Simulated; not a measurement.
# HfF6Rb2, Hartree-Fock: a self-consistent calculation at fixed positions

Program: an electronic-structure code (development build), plane waves with its own PAW datasets. The cell is strained, with displaced atoms. It was generated, and needn't be a real material.

## Input

Lengths are in Å, energies in eV and positions fractional. Keys for the starting density, mixing and convergence are left out.

```yaml
crystal:
  lattice:
    - [6.184168, 0.022065, 0.084411]
    - [-3.072976, 5.336098, -0.047767]
    - [0.06626, -0.005041, 4.733615]
  atoms:
    - { symbol: Hf, position: [0.000788, 0.997836, 0.991336] }
    - { symbol: F, position: [0.162349, 0.835543, 0.212993] }
    - { symbol: F, position: [0.15994, 0.328968, 0.20564] }
    - { symbol: F, position: [0.666441, 0.837246, 0.214299] }
    - { symbol: F, position: [0.835219, 0.157008, 0.791567] }
    - { symbol: F, position: [0.338794, 0.176143, 0.803885] }
    - { symbol: F, position: [0.836796, 0.667101, 0.787877] }
    - { symbol: Rb, position: [0.338488, 0.6772, 0.68818] }
    - { symbol: Rb, position: [0.660004, 0.334175, 0.314291] }
kpoints:
  mp_grid: { grid: [2, 2, 3], shift: [0, 0, 0] }
magnetization:
  spin_polarized: false
scf:
  occupations: { method: fermi_dirac, width: 0.0188 }
hamiltonian:
  pseudopotentials: { kind: paw }
  xc: hf
basis:
  ecutwfc: 420
```

## Result

The hybrid ran on the mesh above. Its free energy and density were then corrected to a 4×4×4 mesh, by adding the change that a PBE run showed between the two meshes.

- Free energy: -26865.5975 eV per cell, -2985.0664 eV per atom (its zero depends on the PAW datasets)
- Valence electrons: 86
- k-points at the start of the run: 8
- Spin: not polarised

Electrons near each atom are the smooth valence density's integral over a sphere (radii in Å: Hf 1.40, F 0.96, Rb 1.40). The spheres may overlap, only waves up to 11 Å⁻¹ are summed, and the values aren't ionic charges.

| Atom | Electrons |
|---|---|
| Hf 1 | 24.09 |
| F 2 | 6.86 |
| F 3 | 6.86 |
| F 4 | 6.85 |
| F 5 | 6.87 |
| F 6 | 6.87 |
| F 7 | 6.87 |
| Rb 8 | 7.45 |
| Rb 9 | 7.45 |

Long-wave Fourier components of the smooth valence density, as its integral over the cell times exp(-iG·r), in electrons:

| h k l | d, Å | Re | Im |
|---|---|---|---|
| 1 0 0 | 5.369 | 21.7 | 0.10 |
| 0 1 0 | 5.347 | 22.5 | 0.34 |
| 1 -1 0 | 5.336 | 22.3 | -0.39 |
| 0 0 1 | 4.732 | 26.4 | 0.94 |
| 1 0 1 | 3.591 | 20.3 | 0.08 |
| 1 -1 1 | 3.585 | 24.4 | 0.67 |
| 0 1 -1 | 3.548 | 20.6 | -1.55 |
| 0 1 1 | 3.540 | 23.9 | 0.10 |
| 1 0 -1 | 3.510 | 24.4 | -1.53 |
| 1 -1 -1 | 3.497 | 20.6 | -1.38 |
| 1 1 0 | 3.098 | 14.7 | 0.65 |
| 2 -1 0 | 3.091 | 14.7 | 0.07 |
| 1 -2 0 | 3.079 | 14.6 | 1.48 |
| 2 0 0 | 2.684 | -1.69 | -0.19 |

This state isn't known to be the ground state.
